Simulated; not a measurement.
# S2Li3, r2SCAN: a self-consistent calculation at fixed positions

Program: an electronic-structure code (development build), plane waves with its own PAW datasets. The cell is a crystal's, with a point defect. It was generated, and needn't be a real material.

## Input

Lengths are in Å, energies in eV and positions fractional. Keys for the starting density, mixing and convergence are left out.

```yaml
crystal:
  lattice:
    - [-2.909642, 5.798722, 2.926329]
    - [2.890088, 0.011574, 2.883627]
    - [2.90164, 2.895349, 2.2e-05]
  atoms:
    - { symbol: S, position: [0.996141, 0.953242, 0.009096] }
    - { symbol: S, position: [0.508503, 0.528573, 0.953207] }
    - { symbol: Li, position: [0.132531, 0.385792, 0.225598] }
    - { symbol: Li, position: [0.637773, 0.848546, 0.257346] }
    - { symbol: Li, position: [0.866377, 0.645277, 0.702722] }
kpoints:
  mp_grid: { grid: [3, 5, 5], shift: [0.5, 0.0, 0.5] }
magnetization:
  spin_polarized: false
scf:
  occupations: { method: fermi_dirac, width: 0.0436 }
  lower_state_search: "off"
hamiltonian:
  pseudopotentials: { kind: paw }
  xc: r2scan
basis:
  ecutwfc: 500
```

## Result

- Free energy: -2432.0616 eV per cell, -486.4123 eV per atom (its zero depends on the PAW datasets)
- Energy extrapolated to zero smearing: -2432.0454 eV per cell
- Valence electrons: 21
- k-points at the start of the run: 38
- Spin: not polarised

Electrons near each atom are the smooth valence density's integral over a sphere (radii in Å: S 1.32, Li 1.40). The spheres may overlap, only waves up to 11 Å⁻¹ are summed, and the values aren't ionic charges.

| Atom | Electrons |
|---|---|
| S 1 | 5.33 |
| S 2 | 5.15 |
| Li 3 | 2.71 |
| Li 4 | 2.84 |
| Li 5 | 2.89 |

Long-wave Fourier components of the smooth valence density, as its integral over the cell times exp(-iG·r), in electrons:

| h k l | d, Å | Re | Im |
|---|---|---|---|
| 1 0 0 | 6.721 | 1.80 | 2.37 |
| 0 1 1 | 3.493 | -1.08 | -1.15 |
| 1 0 1 | 3.487 | -1.27 | -0.43 |
| 0 1 0 | 3.477 | -1.59 | 3.50 |
| 2 0 0 | 3.360 | 5.57 | -2.05 |
| 1 1 1 | 3.345 | 6.50 | 2.97 |
| 0 0 1 | 3.345 | 5.76 | -1.25 |
| 1 -1 0 | 3.327 | 6.96 | 1.40 |
| 1 -1 -1 | 2.901 | -0.53 | -0.14 |
| 2 0 1 | 2.894 | -0.34 | -0.03 |
| 1 1 0 | 2.894 | -0.69 | 0.41 |
| 1 0 -1 | 2.665 | 1.27 | -0.77 |
| 2 1 1 | 2.663 | 1.44 | -0.15 |
| 2 -1 0 | 2.652 | 1.12 | -1.05 |

This state isn't known to be the ground state.
